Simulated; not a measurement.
# NiAgO2, B3LYP: a self-consistent calculation at fixed positions

Program: an electronic-structure code (development build), plane waves with its own PAW datasets. The cell is strained, with displaced atoms. It was generated, and needn't be a real material.

## Input

Lengths are in Å, energies in eV and positions fractional. Keys for the starting density, mixing and convergence are left out.

```yaml
crystal:
  lattice:
    - [2.998377, 0.06187, 0.006456]
    - [-1.445608, 2.695726, 0.03542]
    - [-0.022269, -1.724792, 6.143727]
  atoms:
    - { symbol: Ni, position: [0.519802, 0.063416, 0.497936], spin: 2.0 }
    - { symbol: Ag, position: [0.969052, 0.992965, 0.998349] }
    - { symbol: O, position: [0.047376, 0.15339, 0.323067] }
    - { symbol: O, position: [0.832896, 0.713722, 0.637863] }
kpoints:
  mp_grid: { grid: [7, 7, 3], shift: [0, 0, 0] }
magnetization:
  spin_polarized: true
scf:
  occupations: { method: fermi_dirac }
hamiltonian:
  pseudopotentials: { kind: paw }
  xc: b3lyp
basis:
  ecutwfc: 420
```

## Result

- Free energy: -14585.3388 eV per cell, -3646.3347 eV per atom (its zero depends on the PAW datasets)
- Energy extrapolated to zero smearing: -14585.3382 eV per cell
- Valence electrons: 49
- k-points at the start of the run: 74
- Spin: collinear
- Total spin moment of the cell: about 1.0 μB

Electrons near each atom are the smooth valence density's integral over a sphere (radii in Å: Ni 1.38, Ag 1.40, O 0.95). The spheres may overlap, only waves up to 11 Å⁻¹ are summed, and the values aren't ionic charges. The spin moments are the program's own, from other spheres that don't overlap.

| Atom | Electrons | Spin moment, μB |
|---|---|---|
| Ni 1 | 18.24 | 1.00 |
| Ag 2 | 18.09 | -0.03 |
| O 3 | 5.67 | -0.07 |
| O 4 | 5.69 | -0.01 |

Long-wave Fourier components of the smooth valence density, as its integral over the cell times exp(-iG·r), in electrons:

| h k l | d, Å | Re | Im |
|---|---|---|---|
| 0 0 1 | 6.168 | -5.68 | -0.81 |
| 0 0 2 | 3.084 | 23.0 | -0.24 |
| 0 1 -1 | 2.684 | 5.60 | 7.16 |
| 1 0 0 | 2.650 | 4.66 | 6.13 |
| 0 1 0 | 2.634 | 24.3 | -3.68 |
| 1 -1 0 | 2.561 | 5.08 | -1.95 |
| 1 0 -1 | 2.555 | 23.8 | 0.54 |
| 1 -1 1 | 2.480 | 23.2 | 5.23 |
| 1 0 1 | 2.331 | 15.5 | -2.57 |
| 0 1 -2 | 2.318 | 13.7 | -5.81 |
| 1 -1 -1 | 2.265 | 14.1 | 5.44 |
| 0 1 1 | 2.225 | -6.27 | 1.53 |
| 1 0 -2 | 2.148 | -7.60 | 2.48 |
| 1 -1 2 | 2.107 | -7.19 | -2.85 |

This state isn't known to be the ground state.
